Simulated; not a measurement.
# CaTiO3H, PBE: a self-consistent calculation at fixed positions

Program: an electronic-structure code (development build), plane waves with its own PAW datasets. The cell is a crystal's, with a point defect. It was generated, and needn't be a real material.

## Input

Lengths are in Å, energies in eV and positions fractional. Keys for the starting density, mixing and convergence are left out.

```yaml
crystal:
  lattice:
    - [2.706826, 2.766111, 0.043883]
    - [2.779106, -2.837529, -0.003793]
    - [-0.028559, -0.033558, -3.650906]
  atoms:
    - { symbol: Ca, position: [0.500843, 0.520154, 0.012823] }
    - { symbol: Ti, position: [0.984148, 0.999705, 0.496693] }
    - { symbol: O, position: [0.01362, 0.991371, 0.97939] }
    - { symbol: O, position: [0.480589, 0.98282, 0.493338] }
    - { symbol: O, position: [0.007249, 0.500708, 0.505184] }
    - { symbol: H, position: [0.016686, 0.419215, 0.240444] }
kpoints:
  mp_grid: { grid: [5, 5, 5], shift: [0.0, 0.5, 0.5] }
magnetization:
  spin_polarized: false
scf:
  occupations: { method: cold, width: 0.0172 }
  lower_state_search: "off"
hamiltonian:
  pseudopotentials: { kind: paw }
  xc: pbe
basis:
  ecutwfc: 420
```

## Result

- Free energy: -6039.4727 eV per cell, -1006.5788 eV per atom (its zero depends on the PAW datasets)
- Energy extrapolated to zero smearing: -6039.4726 eV per cell
- Valence electrons: 41
- k-points at the start of the run: 63
- Spin: not polarised

Electrons near each atom are the smooth valence density's integral over a sphere (radii in Å: Ca 1.40, Ti 1.40, O 0.95, H 0.66). The spheres may overlap, only waves up to 11 Å⁻¹ are summed, and the values aren't ionic charges.

| Atom | Electrons |
|---|---|
| Ca 1 | 8.50 |
| Ti 2 | 12.77 |
| O 3 | 5.84 |
| O 4 | 5.76 |
| O 5 | 5.92 |
| H 6 | 1.01 |

Long-wave Fourier components of the smooth valence density, as its integral over the cell times exp(-iG·r), in electrons:

| h k l | d, Å | Re | Im |
|---|---|---|---|
| 0 1 0 | 3.971 | 6.64 | 1.43 |
| 1 0 0 | 3.869 | 7.54 | -0.47 |
| 0 0 1 | 3.650 | -6.81 | -0.75 |
| 1 -1 0 | 2.801 | 7.38 | 1.16 |
| 1 1 0 | 2.742 | 7.31 | -1.10 |
| 0 1 1 | 2.689 | -7.78 | 1.31 |
| 1 0 -1 | 2.686 | -7.52 | -0.93 |
| 0 1 -1 | 2.685 | -7.38 | -0.56 |
| 1 0 1 | 2.624 | -7.35 | 0.33 |
| 1 -1 -1 | 2.242 | 8.75 | -0.98 |
| 1 1 -1 | 2.209 | 9.07 | -1.00 |
| 1 -1 1 | 2.203 | 9.22 | -0.23 |
| 1 1 1 | 2.176 | 8.48 | -0.17 |
| 0 2 0 | 1.985 | 17.4 | 0.38 |

This state isn't known to be the ground state.
